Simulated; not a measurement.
# Rh, PBE: a self-consistent calculation at fixed positions

Program: an electronic-structure code (development build), plane waves with its own PAW datasets. The system is an isolated atom, molecule or cluster in a periodic box.

## Input

Lengths are in Å, energies in eV and positions fractional. Keys for the starting density, mixing and convergence are left out.

```yaml
crystal:
  lattice:
    - [8.433331, 0.0, 0.0]
    - [0.0, 7.395446, 0.0]
    - [0.0, 0.0, 9.360212]
  atoms:
    - { symbol: Rh, position: [0.137134, 0.519878, 0.387693] }
kpoints:
  mp_grid: { grid: [1, 1, 1], shift: [0.0, 0.0, 0.0] }
magnetization:
  spin_polarized: false
scf:
  occupations: { method: fermi_dirac }
  lower_state_search: "off"
hamiltonian:
  pseudopotentials: { kind: paw }
  xc: pbe
basis:
  ecutwfc: 420
```

## Result

- Free energy: -6396.9092 eV per cell, -6396.9092 eV per atom (its zero depends on the PAW datasets)
- Energy extrapolated to zero smearing: -6396.6946 eV per cell
- Valence electrons: 17
- k-points at the start of the run: 1
- Spin: not polarised

Electrons near each atom are the smooth valence density's integral over a sphere (radii in Å: Rh 1.40). The spheres may overlap, only waves up to 11 Å⁻¹ are summed, and the values aren't ionic charges.

| Atom | Electrons |
|---|---|
| Rh 1 | 15.77 |

Long-wave Fourier components of the smooth valence density, as its integral over the cell times exp(-iG·r), in electrons:

| h k l | d, Å | Re | Im |
|---|---|---|---|
| 0 0 1 | 9.360 | -12.3 | -10.4 |
| 1 0 0 | 8.433 | 10.4 | -12.1 |
| 0 1 0 | 7.395 | -15.5 | 1.94 |
| 1 0 1 | 6.265 | -15.0 | 2.35 |
| 1 0 -1 | 6.265 | -0.05 | 15.1 |
| 0 1 1 | 5.803 | 12.4 | 8.15 |
| 0 1 -1 | 5.803 | 10.0 | -11.0 |
| 1 1 0 | 5.560 | -8.10 | 12.3 |
| 1 -1 0 | 5.560 | -10.9 | 9.87 |
| 1 1 1 | 4.780 | 13.5 | -3.89 |
| 1 1 -1 | 4.780 | -1.70 | -13.9 |
| 1 -1 1 | 4.780 | 14.0 | -0.44 |
| 1 -1 -1 | 4.780 | 1.79 | -13.9 |
| 0 0 2 | 4.680 | 2.21 | 13.7 |

This state isn't known to be the ground state.
